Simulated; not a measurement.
# Ba3Zn2As4, r2SCAN: a self-consistent calculation at fixed positions

Program: an electronic-structure code (development build), plane waves with its own PAW datasets. The cell is strained, with displaced atoms. It was generated, and needn't be a real material.

## Input

Lengths are in Å, energies in eV and positions fractional. Keys for the starting density, mixing and convergence are left out.

```yaml
crystal:
  lattice:
    - [0.123193, 4.350573, -0.059077]
    - [8.160064, -1.943595, -0.061676]
    - [2.832445, 0.165073, -6.402343]
  atoms:
    - { symbol: Ba, position: [0.165651, 0.330874, 0.400635] }
    - { symbol: Ba, position: [0.859426, 0.720763, 0.595376] }
    - { symbol: Ba, position: [0.003923, 0.003465, 0.980632] }
    - { symbol: Zn, position: [0.365259, 0.663852, 0.989257] }
    - { symbol: Zn, position: [0.714141, 0.360685, 0.058511] }
    - { symbol: As, position: [0.292385, 0.396983, 0.828023] }
    - { symbol: As, position: [0.822593, 0.59296, 0.171588] }
    - { symbol: As, position: [0.464639, 0.967583, 0.675432] }
    - { symbol: As, position: [0.504401, 0.047911, 0.306074] }
kpoints:
  mp_grid: { grid: [4, 3, 3], shift: [0.0, 0.5, 0.0] }
magnetization:
  spin_polarized: false
scf:
  occupations: { method: methfessel_paxton, width: 0.0376 }
  lower_state_search: "off"
hamiltonian:
  pseudopotentials: { kind: paw }
  xc: r2scan
basis:
  ecutwfc: 500
```

## Result

- Free energy: -44010.7589 eV per cell, -4890.0843 eV per atom (its zero depends on the PAW datasets)
- Energy extrapolated to zero smearing: -44010.7589 eV per cell
- Valence electrons: 114
- k-points at the start of the run: 19
- Spin: not polarised

Electrons near each atom are the smooth valence density's integral over a sphere (radii in Å: Ba 1.40, Zn 1.40, As 1.40). The spheres may overlap, only waves up to 11 Å⁻¹ are summed, and the values aren't ionic charges.

| Atom | Electrons |
|---|---|
| Ba 1 | 7.46 |
| Ba 2 | 7.44 |
| Ba 3 | 7.47 |
| Zn 4 | 11.38 |
| Zn 5 | 11.49 |
| As 6 | 14.17 |
| As 7 | 14.41 |
| As 8 | 14.30 |
| As 9 | 14.22 |

Long-wave Fourier components of the smooth valence density, as its integral over the cell times exp(-iG·r), in electrons:

| h k l | d, Å | Re | Im |
|---|---|---|---|
| 0 1 0 | 7.477 | -5.99 | -0.38 |
| 0 0 1 | 6.369 | 18.2 | -2.97 |
| 0 1 1 | 6.303 | -25.6 | 4.85 |
| 1 0 0 | 4.218 | -18.6 | -1.61 |
| 1 -1 0 | 4.127 | -9.53 | -6.02 |
| 0 1 -1 | 4.086 | -18.8 | -3.10 |
| 0 2 1 | 4.034 | -21.9 | -2.39 |
| 1 0 1 | 3.772 | 23.1 | -2.83 |
| 0 2 0 | 3.739 | 19.4 | 1.64 |
| 1 -1 -1 | 3.614 | 23.6 | -8.73 |
| 0 1 2 | 3.497 | 6.29 | 5.86 |
| 1 1 1 | 3.406 | 19.4 | -0.05 |
| 1 1 0 | 3.343 | -20.3 | -0.41 |
| 1 -1 1 | 3.331 | -11.5 | 9.78 |

This state isn't known to be the ground state.
